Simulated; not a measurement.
# O6V2B2, a composed functional: a self-consistent calculation at fixed positions

Program: an electronic-structure code (development build), plane waves with its own PAW datasets. The cell is a known structure type with other elements put in, at an estimated volume. It was generated, and needn't be a real material.

## Input

Lengths are in Å, energies in eV and positions fractional. Keys for the starting density, mixing and convergence are left out.

```yaml
crystal:
  lattice:
    - [2.299229, 3.982381, 0.0]
    - [-2.299229, 3.982381, 0.0]
    - [0.0, -2.654918, 4.904376]
  atoms:
    - { symbol: O, position: [0.95163, 0.25, 0.75] }
    - { symbol: O, position: [0.54837, 0.95163, 0.75] }
    - { symbol: O, position: [0.25, 0.54837, 0.75] }
    - { symbol: O, position: [0.04837, 0.75, 0.25] }
    - { symbol: O, position: [0.45163, 0.04837, 0.25] }
    - { symbol: O, position: [0.75, 0.45163, 0.25] }
    - { symbol: V, position: [0.0, 0.0, 0.0] }
    - { symbol: V, position: [0.5, 0.5, 0.5] }
    - { symbol: B, position: [0.25, 0.25, 0.75] }
    - { symbol: B, position: [0.75, 0.75, 0.25] }
kpoints:
  mp_grid: { grid: [5, 5, 4], shift: [0.5, 0.5, 0.0] }
magnetization:
  spin_polarized: false
scf:
  occupations: { method: fermi_dirac }
  lower_state_search: "off"
hamiltonian:
  pseudopotentials: { kind: paw }
  xc: { exchange: r2scan, correlation: pbe }
basis:
  ecutwfc: 500
```

## Result

- Free energy: -9566.8517 eV per cell, -956.6852 eV per atom (its zero depends on the PAW datasets)
- Energy extrapolated to zero smearing: -9566.6473 eV per cell
- Valence electrons: 68
- k-points at the start of the run: 33
- Spin: not polarised

Electrons near each atom are the smooth valence density's integral over a sphere (radii in Å: O 0.95, V 1.40, B 1.15). The spheres may overlap, only waves up to 11 Å⁻¹ are summed, and the values aren't ionic charges.

| Atom | Electrons |
|---|---|
| O 1 | 5.96 |
| O 2 | 5.96 |
| O 3 | 5.96 |
| O 4 | 5.96 |
| O 5 | 5.96 |
| O 6 | 5.96 |
| V 7 | 12.55 |
| V 8 | 12.55 |
| B 9 | 5.36 |
| B 10 | 5.36 |

Long-wave Fourier components of the smooth valence density, as its integral over the cell times exp(-iG·r), in electrons:

| h k l | d, Å | Re | Im |
|---|---|---|---|
| 0 1 -1 | 3.502 | 11.3 | 0.00 |
| 1 0 -1 | 3.502 | 11.3 | 0.00 |
| 1 1 0 | 3.502 | 11.3 | 0.00 |
| 0 1 1 | 2.702 | 20.5 | 0.00 |
| 1 0 1 | 2.702 | 20.5 | 0.00 |
| 1 1 -2 | 2.702 | 20.5 | 0.00 |
| 0 0 2 | 2.452 | -10.9 | 0.00 |
| 1 -1 0 | 2.299 | 4.14 | 0.00 |
| 1 2 -1 | 2.299 | 4.14 | 0.00 |
| 2 1 -1 | 2.299 | 4.14 | 0.00 |
| 1 2 0 | 2.082 | -16.1 | 0.00 |
| 1 2 -2 | 2.082 | 16.1 | 0.00 |
| 1 -1 1 | 2.082 | -16.1 | 0.00 |
| 1 -1 -1 | 2.082 | 16.1 | 0.00 |

This state isn't known to be the ground state.
